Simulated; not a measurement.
# In4Ni2S8, r2SCAN: a self-consistent calculation at fixed positions

Program: an electronic-structure code (development build), plane waves with its own PAW datasets. The cell matches entry 1538642 of the Crystallography Open Database, at 0.982 times its volume per atom.

## Input

Lengths are in Å, energies in eV and positions fractional. Keys for the starting density, mixing and convergence are left out.

```yaml
crystal:
  lattice:
    - [0.0, 5.22788783, 5.22788783]
    - [5.22788783, 0.0, 5.22788783]
    - [5.22788783, 5.22788783, 0.0]
  atoms:
    - { symbol: In, position: [0.625, 0.625, 0.625] }
    - { symbol: In, position: [0.125, 0.625, 0.625] }
    - { symbol: In, position: [0.625, 0.625, 0.125] }
    - { symbol: In, position: [0.625, 0.125, 0.625] }
    - { symbol: Ni, position: [0.0, 0.0, 0.0] }
    - { symbol: Ni, position: [0.25, 0.25, 0.25] }
    - { symbol: S, position: [0.384, 0.384, 0.384] }
    - { symbol: S, position: [0.402, 0.866, 0.866] }
    - { symbol: S, position: [0.384, 0.384, 0.848] }
    - { symbol: S, position: [0.866, 0.402, 0.866] }
    - { symbol: S, position: [0.848, 0.384, 0.384] }
    - { symbol: S, position: [0.866, 0.866, 0.866] }
    - { symbol: S, position: [0.384, 0.848, 0.384] }
    - { symbol: S, position: [0.866, 0.866, 0.402] }
kpoints:
  mp_grid: { grid: [3, 3, 3], shift: [0.0, 0.0, 0.0] }
magnetization:
  spin_polarized: false
scf:
  occupations: { method: gaussian, width: 0.0268 }
  lower_state_search: "off"
hamiltonian:
  pseudopotentials: { kind: paw }
  xc: r2scan
basis:
  ecutwfc: 500
```

## Result

- Free energy: -41390.1743 eV per cell, -2956.4410 eV per atom (its zero depends on the PAW datasets)
- Energy extrapolated to zero smearing: -41390.1696 eV per cell
- Valence electrons: 136
- k-points at the start of the run: 4
- Spin: not polarised

Electrons near each atom are the smooth valence density's integral over a sphere (radii in Å: In 1.40, Ni 1.38, S 1.32). The spheres may overlap, only waves up to 11 Å⁻¹ are summed, and the values aren't ionic charges.

| Atom | Electrons |
|---|---|
| In 1 | 11.63 |
| In 2 | 11.63 |
| In 3 | 11.63 |
| In 4 | 11.63 |
| Ni 5 | 17.20 |
| Ni 6 | 17.20 |
| S 7 | 5.44 |
| S 8 | 5.44 |
| S 9 | 5.44 |
| S 10 | 5.44 |
| S 11 | 5.44 |
| S 12 | 5.44 |
| S 13 | 5.44 |
| S 14 | 5.44 |

Long-wave Fourier components of the smooth valence density, as its integral over the cell times exp(-iG·r), in electrons:

| h k l | d, Å | Re | Im |
|---|---|---|---|
| 0 0 1 | 6.037 | -1.31 | 1.31 |
| 0 1 0 | 6.037 | -1.31 | 1.31 |
| 1 0 0 | 6.037 | -1.31 | 1.31 |
| 1 1 1 | 6.037 | -1.31 | -1.31 |
| 0 1 -1 | 3.697 | 29.8 | 0.00 |
| 1 0 -1 | 3.697 | 29.8 | 0.00 |
| 1 1 2 | 3.697 | 29.8 | 0.00 |
| 1 2 1 | 3.697 | 29.8 | 0.00 |
| 1 -1 0 | 3.697 | 29.8 | 0.00 |
| 2 1 1 | 3.697 | 29.8 | 0.00 |
| 0 1 2 | 3.152 | 24.4 | 24.4 |
| 0 2 1 | 3.152 | 24.4 | 24.4 |
| 1 0 2 | 3.152 | 24.4 | 24.4 |
| 1 1 -1 | 3.152 | 24.4 | -24.4 |

This state isn't known to be the ground state.
